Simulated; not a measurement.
# Be2Li2Ge2, r2SCAN: a self-consistent calculation at fixed positions

Program: an electronic-structure code (development build), plane waves with its own PAW datasets. The cell is a known structure type with other elements put in, then strained and with its atoms displaced. It was generated, and needn't be a real material.

## Input

Lengths are in Å, energies in eV and positions fractional. Keys for the starting density, mixing and convergence are left out.

```yaml
crystal:
  lattice:
    - [3.948734, -0.003224, 0.018081]
    - [-1.977159, 3.338501, -0.018618]
    - [0.029333, -0.017942, 6.44945]
  atoms:
    - { symbol: Be, position: [0.336041, 0.655454, 0.003024] }
    - { symbol: Be, position: [0.642749, 0.305293, 0.508107] }
    - { symbol: Li, position: [0.017133, 0.992128, 0.15344] }
    - { symbol: Li, position: [0.988606, 0.002531, 0.654817] }
    - { symbol: Ge, position: [0.319831, 0.666528, 0.40165] }
    - { symbol: Ge, position: [0.653043, 0.312902, 0.896917] }
kpoints:
  mp_grid: { grid: [5, 5, 3], shift: [0.0, 0.0, 0.0] }
magnetization:
  spin_polarized: false
scf:
  occupations: { method: fermi_dirac, width: 0.0158 }
  lower_state_search: "off"
hamiltonian:
  pseudopotentials: { kind: paw }
  xc: r2scan
basis:
  ecutwfc: 500
```

## Result

- Free energy: -9202.8556 eV per cell, -1533.8093 eV per atom (its zero depends on the PAW datasets)
- Energy extrapolated to zero smearing: -9202.8526 eV per cell
- Valence electrons: 38
- k-points at the start of the run: 38
- Spin: not polarised

Electrons near each atom are the smooth valence density's integral over a sphere (radii in Å: Be 1.31, Li 1.40, Ge 1.40). The spheres may overlap, only waves up to 11 Å⁻¹ are summed, and the values aren't ionic charges.

| Atom | Electrons |
|---|---|
| Be 1 | 1.88 |
| Be 2 | 1.92 |
| Li 3 | 2.87 |
| Li 4 | 2.91 |
| Ge 5 | 13.02 |
| Ge 6 | 13.03 |

Long-wave Fourier components of the smooth valence density, as its integral over the cell times exp(-iG·r), in electrons:

| h k l | d, Å | Re | Im |
|---|---|---|---|
| 0 0 1 | 6.449 | -0.21 | 0.37 |
| 1 -1 0 | 3.401 | -8.29 | -0.34 |
| 1 0 0 | 3.396 | -7.26 | -1.01 |
| 0 1 0 | 3.337 | -5.80 | -0.62 |
| 0 0 2 | 3.225 | 6.10 | 15.5 |
| 1 -1 1 | 3.022 | 9.67 | -12.2 |
| 1 0 1 | 3.011 | -11.2 | 11.4 |
| 1 0 -1 | 2.999 | 9.19 | 13.4 |
| 1 -1 -1 | 2.995 | -8.75 | -12.4 |
| 0 1 -1 | 2.970 | -9.47 | -13.4 |
| 0 1 1 | 2.957 | 11.1 | -12.3 |
| 1 -1 2 | 2.353 | -3.88 | -11.3 |
| 1 0 2 | 2.344 | -3.30 | -11.4 |
| 1 0 -2 | 2.333 | -4.27 | 10.2 |

This state isn't known to be the ground state.
